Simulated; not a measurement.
# F6NiPt, PBE +U: a self-consistent calculation at fixed positions

Program: an electronic-structure code (development build), plane waves with its own PAW datasets. The cell is a crystal's, with a point defect. It was generated, and needn't be a real material.

## Input

Lengths are in Å, energies in eV and positions fractional. Keys for the starting density, mixing and convergence are left out.

```yaml
crystal:
  lattice:
    - [4.980405, -0.111963, 0.027701]
    - [-2.587165, 4.465423, -0.062117]
    - [-2.496902, 1.474244, 4.657176]
  atoms:
    - { symbol: F, position: [0.507935, 0.505725, 0.49461] }
    - { symbol: Ni, position: [0.206911, 0.092199, 0.723275] }
    - { symbol: F, position: [0.874005, 0.365977, 0.765502] }
    - { symbol: F, position: [0.646123, 0.74614, 0.756341] }
    - { symbol: F, position: [0.737811, 0.880815, 0.271576] }
    - { symbol: F, position: [0.123061, 0.639663, 0.217713] }
    - { symbol: F, position: [0.412312, 0.21087, 0.308156] }
    - { symbol: Pt, position: [0.025642, 0.030209, 0.043777] }
kpoints:
  mp_grid: { grid: [5, 4, 4], shift: [0.5, 0.5, 0.0] }
magnetization:
  spin_polarized: true
scf:
  occupations: { method: fermi_dirac }
hamiltonian:
  pseudopotentials: { kind: paw }
  xc: pbe
  hubbard:
    projectors: all-electron-ortho-atomic
    sites: [{ species: Ni, l: d, u_eff: 4.51 }]
total_charge: -1
basis:
  ecutwfc: 420
```

## Result

- Free energy: -23192.6897 eV per cell, -2899.0862 eV per atom (its zero depends on the PAW datasets)
- Energy extrapolated to zero smearing: -23192.6377 eV per cell
- Valence electrons: 79
- k-points at the start of the run: 40
- Spin: collinear
- Total spin moment of the cell: about 1.2 μB

Electrons near each atom are the smooth valence density's integral over a sphere (radii in Å: F 0.96, Ni 1.38, Pt 1.40). The spheres may overlap, only waves up to 11 Å⁻¹ are summed, and the values aren't ionic charges. The spin moments are the program's own, from other spheres that don't overlap.

| Atom | Electrons | Spin moment, μB |
|---|---|---|
| F 1 | 6.64 | -0.15 |
| Ni 2 | 17.34 | 1.25 |
| F 3 | 6.70 | 0.00 |
| F 4 | 6.63 | -0.01 |
| F 5 | 6.71 | -0.05 |
| F 6 | 6.68 | -0.01 |
| F 7 | 6.74 | -0.05 |
| Pt 8 | 17.67 | 0.02 |

Eigenvalues of the Hubbard occupation matrices (spin up; spin down):

- Ni 2 3d: 0.96 0.99 1.00 1.00 1.00; 0.06 0.59 0.99 1.00 1.00

Long-wave Fourier components of the smooth valence density, as its integral over the cell times exp(-iG·r), in electrons:

| h k l | d, Å | Re | Im |
|---|---|---|---|
| 0 0 1 | 4.686 | 3.80 | 5.62 |
| 0 1 0 | 4.230 | 17.5 | -6.13 |
| 1 -1 -1 | 4.191 | -2.53 | -3.32 |
| 1 0 0 | 4.069 | 10.3 | -8.51 |
| 1 -1 0 | 3.774 | 28.1 | -7.24 |
| 0 1 1 | 3.697 | 22.3 | 3.97 |
| 1 0 -1 | 3.642 | 16.7 | -2.18 |
| 0 1 -1 | 2.777 | 2.80 | -1.89 |
| 1 -1 -2 | 2.724 | 6.52 | 9.60 |
| 1 0 1 | 2.707 | 19.6 | 2.70 |
| 1 -2 -1 | 2.580 | -5.07 | -1.34 |
| 2 -1 -1 | 2.488 | -6.51 | 3.70 |
| 1 1 0 | 2.482 | -0.78 | -11.6 |
| 1 -1 1 | 2.394 | 3.80 | 8.79 |

This state isn't known to be the ground state.
